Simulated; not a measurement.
# Al2S4Cd2, r2SCAN: a self-consistent calculation at fixed positions

Program: an electronic-structure code (development build), plane waves with its own PAW datasets. The cell is a known structure type with other elements put in, then strained and with its atoms displaced. It was generated, and needn't be a real material.

## Input

Lengths are in Å, energies in eV and positions fractional. Keys for the starting density, mixing and convergence are left out.

```yaml
crystal:
  lattice:
    - [-0.146605, 5.563303, -0.139205]
    - [5.465617, -0.146605, -0.003876]
    - [2.663385, 2.847691, -5.438026]
  atoms:
    - { symbol: Al, position: [0.467499, 0.463042, 0.062267] }
    - { symbol: Al, position: [0.269851, 0.733995, 0.498004] }
    - { symbol: S, position: [0.340832, 0.377832, 0.780287] }
    - { symbol: S, position: [0.616281, 0.079235, 0.289294] }
    - { symbol: S, position: [0.88316, 0.962006, 0.723262] }
    - { symbol: S, position: [0.079654, 0.5951, 0.225074] }
    - { symbol: Cd, position: [0.022742, 0.057859, 0.03668] }
    - { symbol: Cd, position: [0.746259, 0.262453, 0.503025] }
kpoints:
  mp_grid: { grid: [4, 4, 4], shift: [0.5, 0.0, 0.0] }
magnetization:
  spin_polarized: false
scf:
  occupations: { method: fermi_dirac, width: 0.0124 }
  lower_state_search: "off"
hamiltonian:
  pseudopotentials: { kind: paw }
  xc: r2scan
basis:
  ecutwfc: 500
```

## Result

- Free energy: -21238.5591 eV per cell, -2654.8199 eV per atom (its zero depends on the PAW datasets)
- Energy extrapolated to zero smearing: -21238.5575 eV per cell
- Valence electrons: 70
- k-points at the start of the run: 32
- Spin: not polarised

Electrons near each atom are the smooth valence density's integral over a sphere (radii in Å: Al 1.40, S 1.32, Cd 1.40). The spheres may overlap, only waves up to 11 Å⁻¹ are summed, and the values aren't ionic charges.

| Atom | Electrons |
|---|---|
| Al 1 | 2.02 |
| Al 2 | 2.18 |
| S 3 | 6.02 |
| S 4 | 5.80 |
| S 5 | 5.49 |
| S 6 | 5.83 |
| Cd 7 | 19.51 |
| Cd 8 | 19.51 |

Long-wave Fourier components of the smooth valence density, as its integral over the cell times exp(-iG·r), in electrons:

| h k l | d, Å | Re | Im |
|---|---|---|---|
| 0 0 1 | 5.361 | -0.91 | -4.21 |
| 1 0 1 | 5.036 | 16.4 | -23.3 |
| 0 1 1 | 4.872 | 13.8 | 7.29 |
| 0 1 0 | 4.859 | 14.1 | -23.2 |
| 1 0 0 | 4.831 | 16.1 | 12.7 |
| 1 -1 0 | 4.001 | -0.63 | 5.34 |
| 1 1 1 | 3.793 | -4.33 | -5.10 |
| 1 -1 1 | 3.260 | 28.0 | 11.7 |
| 1 -1 -1 | 3.155 | 29.2 | -3.53 |
| 1 1 2 | 3.152 | 23.0 | -23.4 |
| 1 0 2 | 3.078 | 10.1 | 2.71 |
| 1 1 0 | 3.043 | 25.0 | 2.87 |
| 0 1 2 | 2.995 | 8.45 | -21.5 |
| 0 1 -1 | 2.986 | 10.6 | 10.4 |

This state isn't known to be the ground state.
